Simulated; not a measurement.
# PdHgAs6Cs2, PBE: a self-consistent calculation at fixed positions

Program: an electronic-structure code (development build), plane waves with its own PAW datasets. The cell is a known structure type with other elements put in, then strained and with its atoms displaced. It was generated, and needn't be a real material.

## Input

Lengths are in Å, energies in eV and positions fractional. Keys for the starting density, mixing and convergence are left out.

```yaml
crystal:
  lattice:
    - [-0.005815, 7.363396, 0.00199]
    - [7.336159, -0.005815, -0.00266]
    - [3.667118, 3.677334, -5.373764]
  atoms:
    - { symbol: Pd, position: [0.031464, 0.023231, 0.003907] }
    - { symbol: Hg, position: [0.533286, 0.517121, 0.979701] }
    - { symbol: As, position: [0.320809, 0.296879, 0.383942] }
    - { symbol: As, position: [0.702881, 0.645152, 0.582566] }
    - { symbol: Cs, position: [0.732843, 0.246201, 0.469285] }
    - { symbol: Cs, position: [0.236299, 0.776149, 0.482759] }
    - { symbol: As, position: [0.195874, 0.184828, 0.05525] }
    - { symbol: As, position: [0.257806, 0.846891, 0.967525] }
    - { symbol: As, position: [0.763095, 0.781156, 0.999902] }
    - { symbol: As, position: [0.722157, 0.242454, 0.008167] }
kpoints:
  mp_grid: { grid: [3, 3, 4], shift: [0.5, 0.0, 0.0] }
magnetization:
  spin_polarized: false
scf:
  occupations: { method: fermi_dirac }
  lower_state_search: "off"
hamiltonian:
  pseudopotentials: { kind: paw }
  xc: pbe
basis:
  ecutwfc: 420
```

## Result

- Free energy: -61256.2984 eV per cell, -6125.6298 eV per atom (its zero depends on the PAW datasets)
- Energy extrapolated to zero smearing: -61256.1767 eV per cell
- Valence electrons: 146
- k-points at the start of the run: 19
- Spin: not polarised

Electrons near each atom are the smooth valence density's integral over a sphere (radii in Å: Pd 1.40, Hg 1.40, As 1.40, Cs 1.40). The spheres may overlap, only waves up to 11 Å⁻¹ are summed, and the values aren't ionic charges.

| Atom | Electrons |
|---|---|
| Pd 1 | 18.04 |
| Hg 2 | 19.26 |
| As 3 | 14.16 |
| As 4 | 14.10 |
| Cs 5 | 6.71 |
| Cs 6 | 6.72 |
| As 7 | 14.57 |
| As 8 | 14.18 |
| As 9 | 13.73 |
| As 10 | 13.84 |

Long-wave Fourier components of the smooth valence density, as its integral over the cell times exp(-iG·r), in electrons:

| h k l | d, Å | Re | Im |
|---|---|---|---|
| 1 0 0 | 6.076 | -8.74 | 1.76 |
| 1 0 1 | 6.073 | -6.50 | -2.10 |
| 0 1 1 | 6.061 | 1.34 | -5.60 |
| 0 1 0 | 6.057 | 3.75 | -4.29 |
| 0 0 1 | 5.373 | 50.0 | -4.72 |
| 1 -1 0 | 5.201 | 47.0 | -18.9 |
| 1 1 1 | 5.193 | 43.7 | -10.4 |
| 1 -1 -1 | 3.739 | 17.9 | 1.95 |
| 1 -1 1 | 3.736 | 21.3 | -7.38 |
| 1 1 2 | 3.734 | 14.9 | -8.87 |
| 1 1 0 | 3.734 | 20.7 | -19.5 |
| 2 0 1 | 3.682 | 12.5 | -14.1 |
| 0 2 1 | 3.668 | 16.4 | 12.6 |
| 1 0 -1 | 3.222 | 19.3 | 1.40 |

This state isn't known to be the ground state.
